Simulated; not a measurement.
# Bi2AsKO4, CAM-B3LYP: a self-consistent calculation at fixed positions

Program: an electronic-structure code (development build), plane waves with its own PAW datasets. The cell is a known structure type with other elements put in, at an estimated volume. It was generated, and needn't be a real material.

## Input

Lengths are in Å, energies in eV and positions fractional. Keys for the starting density, mixing and convergence are left out.

```yaml
crystal:
  lattice:
    - [-3.154125, 3.154125, 3.783689]
    - [3.154125, -3.154125, 3.783689]
    - [3.154125, 3.154125, -3.783689]
  atoms:
    - { symbol: Bi, position: [0.25, 0.75, 0.5] }
    - { symbol: Bi, position: [0.75, 0.25, 0.5] }
    - { symbol: As, position: [0.0, 0.0, 0.0] }
    - { symbol: K, position: [0.5, 0.5, 0.0] }
    - { symbol: O, position: [0.0315, 0.6965, 0.0] }
    - { symbol: O, position: [0.3035, 0.3035, 0.335] }
    - { symbol: O, position: [0.6965, 0.0315, 0.0] }
    - { symbol: O, position: [0.9685, 0.9685, 0.665] }
kpoints:
  mp_grid: { grid: [2, 2, 2], shift: [0, 0, 0] }
magnetization:
  spin_polarized: false
scf:
  occupations: { method: fermi_dirac }
hamiltonian:
  pseudopotentials: { kind: paw }
  xc: cam_b3lyp
basis:
  ecutwfc: 420
```

## Result

The hybrid ran on the mesh above. Its free energy and density were then corrected to a 4×4×4 mesh, by adding the change that a BLYP run showed between the two meshes.

- Free energy: -33545.7458 eV per cell, -4193.2182 eV per atom (its zero depends on the PAW datasets)
- Valence electrons: 78
- k-points at the start of the run: 4
- Spin: not polarised

Electrons near each atom are the smooth valence density's integral over a sphere (radii in Å: Bi 1.40, As 1.40, K 1.40, O 0.95). The spheres may overlap, only waves up to 11 Å⁻¹ are summed, and the values aren't ionic charges.

| Atom | Electrons |
|---|---|
| Bi 1 | 12.63 |
| Bi 2 | 12.63 |
| As 3 | 15.34 |
| K 4 | 7.81 |
| O 5 | 5.67 |
| O 6 | 5.67 |
| O 7 | 5.67 |
| O 8 | 5.67 |

Long-wave Fourier components of the smooth valence density, as its integral over the cell times exp(-iG·r), in electrons:

| h k l | d, Å | Re | Im |
|---|---|---|---|
| 0 1 0 | 4.846 | 12.5 | 0.00 |
| 0 1 -1 | 4.846 | 12.5 | 0.00 |
| 1 0 0 | 4.846 | 12.5 | 0.00 |
| 1 0 -1 | 4.846 | 12.5 | 0.00 |
| 1 -1 0 | 4.461 | 1.95 | 0.00 |
| 0 0 1 | 4.461 | 1.95 | 0.00 |
| 1 1 -1 | 3.784 | -4.54 | 0.00 |
| 1 -1 -1 | 3.154 | 22.7 | 0.00 |
| 1 -1 1 | 3.154 | 22.7 | 0.00 |
| 0 2 -1 | 2.885 | 28.5 | -13.2 |
| 1 1 0 | 2.885 | 28.5 | 13.2 |
| 1 1 -2 | 2.885 | 28.5 | 13.2 |
| 2 0 -1 | 2.885 | 28.5 | -13.2 |
| 0 1 1 | 2.643 | 1.86 | 9.36 |

This state isn't known to be the ground state.
